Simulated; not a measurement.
# WIn, a composed functional: a self-consistent calculation at fixed positions

Program: an electronic-structure code (development build), plane waves with its own PAW datasets. The cell is a known structure type with other elements put in, at an estimated volume. It was generated, and needn't be a real material.

## Input

Lengths are in Å, energies in eV and positions fractional. Keys for the starting density, mixing and convergence are left out.

```yaml
crystal:
  lattice:
    - [1.77735748, 3.07847214, 0.0]
    - [-1.77735748, 3.07847214, 0.0]
    - [0.0, 0.0, 3.46716486]
  atoms:
    - { symbol: W, position: [0.0, 0.0, 0.0] }
    - { symbol: In, position: [0.66667, 0.66666, 0.5] }
kpoints:
  mp_grid: { grid: [6, 6, 5], shift: [0.0, 0.0, 0.0] }
magnetization:
  spin_polarized: false
scf:
  occupations: { method: fermi_dirac }
  lower_state_search: "off"
hamiltonian:
  pseudopotentials: { kind: paw }
  xc: { exchange: r2scan, correlation: pbe }
basis:
  ecutwfc: 500
```

## Result

- Free energy: -16003.6047 eV per cell, -8001.8023 eV per atom (its zero depends on the PAW datasets)
- Energy extrapolated to zero smearing: -16003.5650 eV per cell
- Valence electrons: 27
- k-points at the start of the run: 21
- Spin: not polarised

Electrons near each atom are the smooth valence density's integral over a sphere (radii in Å: W 1.40, In 1.40). The spheres may overlap, only waves up to 11 Å⁻¹ are summed, and the values aren't ionic charges.

| Atom | Electrons |
|---|---|
| W 1 | 12.35 |
| In 2 | 12.00 |

Long-wave Fourier components of the smooth valence density, as its integral over the cell times exp(-iG·r), in electrons:

| h k l | d, Å | Re | Im |
|---|---|---|---|
| 0 0 1 | 3.467 | -0.08 | 0.00 |
| 0 1 0 | 3.079 | 3.67 | 6.69 |
| 1 1 0 | 3.079 | 3.67 | -6.69 |
| 1 0 0 | 3.079 | 3.67 | 6.69 |
| 1 1 1 | 2.302 | 7.83 | 4.95 |
| 1 1 -1 | 2.302 | 7.83 | 4.95 |
| 0 1 1 | 2.302 | 7.83 | -4.95 |
| 0 1 -1 | 2.302 | 7.83 | -4.95 |
| 1 0 1 | 2.302 | 7.83 | -4.95 |
| 1 0 -1 | 2.302 | 7.83 | -4.95 |
| 1 2 0 | 1.777 | 7.07 | 0.00 |
| 1 -1 0 | 1.777 | 7.07 | 0.00 |
| 2 1 0 | 1.777 | 7.07 | 0.00 |
| 0 0 2 | 1.734 | 6.56 | 0.00 |

This state isn't known to be the ground state.
